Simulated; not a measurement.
# F6VHf, r2SCAN with spin-orbit coupling: a self-consistent calculation at fixed positions

Program: an electronic-structure code (development build), plane waves with its own PAW datasets. The cell is strained, with displaced atoms. It was generated, and needn't be a real material.

## Input

Lengths are in Å, energies in eV and positions fractional. Keys for the starting density, mixing and convergence are left out.

```yaml
crystal:
  lattice:
    - [0.060964, 4.016631, 4.051668]
    - [4.224235, 0.002492, 4.11014]
    - [4.133205, 3.984073, 0.093522]
  atoms:
    - { symbol: F, position: [0.234546, 0.247497, 0.759379] }
    - { symbol: F, position: [0.756452, 0.758383, 0.250098] }
    - { symbol: F, position: [0.771785, 0.240219, 0.241528] }
    - { symbol: F, position: [0.234782, 0.743958, 0.767136] }
    - { symbol: F, position: [0.251274, 0.76053, 0.232844] }
    - { symbol: F, position: [0.769852, 0.235, 0.753704] }
    - { symbol: V, position: [0.498567, 0.496927, 0.501528], spin: 2, spin_axis: [0.71988, 0.69391, 0.01629] }
    - { symbol: Hf, position: [0.010798, 0.006993, 0.992583] }
kpoints:
  mp_grid: { grid: [4, 4, 4], shift: [0.0, 0.5, 0.5] }
magnetization:
  noncollinear: true
  spin_orbit: true
scf:
  occupations: { method: fermi_dirac }
hamiltonian:
  pseudopotentials: { kind: paw_fr }
  xc: r2scan
basis:
  ecutwfc: 500
```

## Result

- Free energy: -23493.6822 eV per cell, -2936.7103 eV per atom (its zero depends on the PAW datasets)
- Energy extrapolated to zero smearing: -23493.6822 eV per cell
- Valence electrons: 81
- k-points at the start of the run: 64
- Spin: spinor wavefunctions
- Total spin moment of the cell: about (2.2, 2.1, 0.1) μB

Electrons near each atom are the smooth valence density's integral over a sphere (radii in Å: F 0.96, V 1.40, Hf 1.40). The spheres may overlap, only waves up to 11 Å⁻¹ are summed, and the values aren't ionic charges. The spin moments are the program's own, under a smooth weight round each atom that overlaps its neighbours', so an atom can show some of a neighbour's spin and they needn't add up to the total.

| Atom | Electrons | Spin moment (x, y, z), μB |
|---|---|---|
| F 1 | 6.85 | 0.08, 0.07, 0.00 |
| F 2 | 6.78 | 0.07, 0.07, 0.00 |
| F 3 | 6.78 | 0.06, 0.06, 0.00 |
| F 4 | 6.77 | 0.06, 0.06, 0.00 |
| F 5 | 6.83 | 0.08, 0.08, 0.00 |
| F 6 | 6.82 | 0.07, 0.07, 0.00 |
| V 7 | 12.07 | 1.76, 1.70, 0.04 |
| Hf 8 | 24.80 | 0.01, 0.01, 0.00 |

Long-wave Fourier components of the smooth valence density, as its integral over the cell times exp(-iG·r), in electrons:

| h k l | d, Å | Re | Im |
|---|---|---|---|
| 1 1 1 | 4.746 | 12.0 | -1.54 |
| 0 1 0 | 4.741 | 12.4 | -1.06 |
| 1 0 0 | 4.654 | 13.9 | -1.53 |
| 0 0 1 | 4.604 | 13.0 | 1.03 |
| 0 1 1 | 4.146 | 42.6 | -0.04 |
| 1 1 0 | 4.032 | 42.0 | -2.36 |
| 1 0 1 | 3.999 | 42.1 | -0.74 |
| 1 2 1 | 2.946 | 14.4 | -1.66 |
| 1 -1 0 | 2.889 | 14.5 | 1.64 |
| 1 1 2 | 2.867 | 14.2 | -0.85 |
| 2 1 1 | 2.852 | 14.0 | -1.47 |
| 1 0 -1 | 2.838 | 14.2 | -3.62 |
| 0 1 -1 | 2.827 | 14.0 | -0.28 |
| 0 2 1 | 2.514 | 8.24 | -0.90 |

This state isn't known to be the ground state.
